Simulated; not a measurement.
# F6W2K2, PBE: a self-consistent calculation at fixed positions

Program: an electronic-structure code (development build), plane waves with its own PAW datasets. The cell is a known structure type with other elements put in, then strained and with its atoms displaced. It was generated, and needn't be a real material.

## Input

Lengths are in Å, energies in eV and positions fractional. Keys for the starting density, mixing and convergence are left out.

```yaml
crystal:
  lattice:
    - [-3.096715, 3.101245, 4.003625]
    - [3.003618, -2.929097, 3.803506]
    - [3.017201, 2.849582, -3.873745]
  atoms:
    - { symbol: F, position: [0.755297, 0.262375, 0.506414] }
    - { symbol: F, position: [0.269644, 0.768401, 0.532467] }
    - { symbol: W, position: [0.494085, 0.99289, 0.494874] }
    - { symbol: W, position: [0.00269, 0.507791, 0.498415] }
    - { symbol: K, position: [0.229246, 0.239087, 0.971767] }
    - { symbol: K, position: [0.772187, 0.753034, 0.009582] }
    - { symbol: F, position: [0.716883, 0.211296, 0.934017] }
    - { symbol: F, position: [0.233719, 0.263436, 0.506147] }
    - { symbol: F, position: [0.249019, 0.783526, 0.031195] }
    - { symbol: F, position: [0.774425, 0.757051, 0.503838] }
kpoints:
  mp_grid: { grid: [4, 4, 4], shift: [0.0, 0.5, 0.0] }
magnetization:
  spin_polarized: false
scf:
  occupations: { method: fermi_dirac, width: 0.0174 }
  lower_state_search: "off"
hamiltonian:
  pseudopotentials: { kind: paw }
  xc: pbe
basis:
  ecutwfc: 420
```

## Result

- Free energy: -28690.4846 eV per cell, -2869.0485 eV per atom (its zero depends on the PAW datasets)
- Energy extrapolated to zero smearing: -28690.4790 eV per cell
- Valence electrons: 88
- k-points at the start of the run: 32
- Spin: not polarised

Electrons near each atom are the smooth valence density's integral over a sphere (radii in Å: F 0.96, W 1.40, K 1.40). The spheres may overlap, only waves up to 11 Å⁻¹ are summed, and the values aren't ionic charges.

| Atom | Electrons |
|---|---|
| F 1 | 6.82 |
| F 2 | 6.87 |
| W 3 | 13.28 |
| W 4 | 12.92 |
| K 5 | 7.88 |
| K 6 | 7.88 |
| F 7 | 6.83 |
| F 8 | 6.75 |
| F 9 | 6.79 |
| F 10 | 6.75 |

Long-wave Fourier components of the smooth valence density, as its integral over the cell times exp(-iG·r), in electrons:

| h k l | d, Å | Re | Im |
|---|---|---|---|
| 1 0 0 | 4.830 | 1.67 | -0.72 |
| 1 0 -1 | 4.818 | 0.60 | 0.28 |
| 0 1 0 | 4.713 | 3.34 | 1.04 |
| 0 1 -1 | 4.632 | -1.06 | -0.60 |
| 1 -1 0 | 4.285 | -19.3 | -1.49 |
| 0 0 1 | 4.176 | -19.7 | 3.45 |
| 1 1 -1 | 3.900 | 18.6 | 0.31 |
| 1 -1 -1 | 3.009 | 15.0 | -0.09 |
| 1 -1 1 | 2.973 | 13.9 | -2.54 |
| 2 0 -1 | 2.955 | -14.0 | -1.02 |
| 1 1 0 | 2.871 | -13.8 | 0.03 |
| 1 1 -2 | 2.830 | -13.3 | 1.45 |
| 0 2 -1 | 2.818 | -12.6 | -0.54 |
| 2 -1 -1 | 2.595 | -4.87 | -0.44 |

This state isn't known to be the ground state.
